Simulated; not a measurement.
# Ca8Sn4, PBE with spin-orbit coupling: a self-consistent calculation at fixed positions

Program: an electronic-structure code (development build), plane waves with its own PAW datasets. The cell is a known structure type with other elements put in, then strained and with its atoms displaced. It was generated, and needn't be a real material.

## Input

Lengths are in Å, energies in eV and positions fractional. Keys for the starting density, mixing and convergence are left out.

```yaml
crystal:
  lattice:
    - [7.387261, 0.101625, -0.064063]
    - [0.075032, 5.126564, -0.027115]
    - [-0.087971, -0.050431, 9.866009]
  atoms:
    - { symbol: Ca, position: [0.05186, 0.265612, 0.70659] }
    - { symbol: Ca, position: [0.461591, 0.762731, 0.194052] }
    - { symbol: Ca, position: [0.543072, 0.258527, 0.780955] }
    - { symbol: Ca, position: [0.961094, 0.758432, 0.308918] }
    - { symbol: Sn, position: [0.210949, 0.222077, 0.399764] }
    - { symbol: Sn, position: [0.263096, 0.760094, 0.885145] }
    - { symbol: Sn, position: [0.706854, 0.228179, 0.118593] }
    - { symbol: Sn, position: [0.755472, 0.748339, 0.606603] }
    - { symbol: Ca, position: [0.167171, 0.238769, 0.042381] }
    - { symbol: Ca, position: [0.354674, 0.759555, 0.568143] }
    - { symbol: Ca, position: [0.685881, 0.231382, 0.434667] }
    - { symbol: Ca, position: [0.811533, 0.761642, 0.936735] }
kpoints:
  mp_grid: { grid: [3, 4, 2], shift: [0.0, 0.5, 0.5] }
magnetization:
  noncollinear: true
  spin_orbit: true
scf:
  occupations: { method: fermi_dirac }
hamiltonian:
  pseudopotentials: { kind: paw_fr }
  xc: pbe
basis:
  ecutwfc: 420
```

## Result

- Free energy: -38647.7028 eV per cell, -3220.6419 eV per atom (its zero depends on the PAW datasets)
- Energy extrapolated to zero smearing: -38647.6581 eV per cell
- Valence electrons: 136
- k-points at the start of the run: 12
- Spin: spinor wavefunctions, with every site's spin moment under 0.01 μB

Electrons near each atom are the smooth valence density's integral over a sphere (radii in Å: Ca 1.40, Sn 1.40). The spheres may overlap, only waves up to 11 Å⁻¹ are summed, and the values aren't ionic charges.

| Atom | Electrons |
|---|---|
| Ca 1 | 8.39 |
| Ca 2 | 8.39 |
| Ca 3 | 8.39 |
| Ca 4 | 8.40 |
| Sn 5 | 12.29 |
| Sn 6 | 12.34 |
| Sn 7 | 12.32 |
| Sn 8 | 12.37 |
| Ca 9 | 8.44 |
| Ca 10 | 8.48 |
| Ca 11 | 8.46 |
| Ca 12 | 8.42 |

Long-wave Fourier components of the smooth valence density, as its integral over the cell times exp(-iG·r), in electrons:

| h k l | d, Å | Re | Im |
|---|---|---|---|
| 0 0 1 | 9.864 | -1.75 | 2.17 |
| 1 0 0 | 7.384 | -2.22 | 1.15 |
| 1 0 -1 | 5.961 | -3.49 | -0.79 |
| 1 0 1 | 5.863 | 2.00 | -2.43 |
| 0 1 0 | 5.125 | 6.57 | 0.32 |
| 0 0 2 | 4.932 | 5.58 | 0.24 |
| 0 1 -1 | 4.566 | 10.6 | 4.31 |
| 0 1 1 | 4.529 | -10.2 | -3.36 |
| 1 1 0 | 4.267 | -1.66 | -3.13 |
| 1 -1 0 | 4.156 | 0.42 | 1.85 |
| 1 0 -2 | 4.135 | -17.9 | -9.27 |
| 1 0 2 | 4.069 | 20.6 | 7.32 |
| 1 1 -1 | 3.943 | 8.85 | 5.30 |
| 1 1 1 | 3.890 | 12.2 | 1.25 |

This state isn't known to be the ground state.
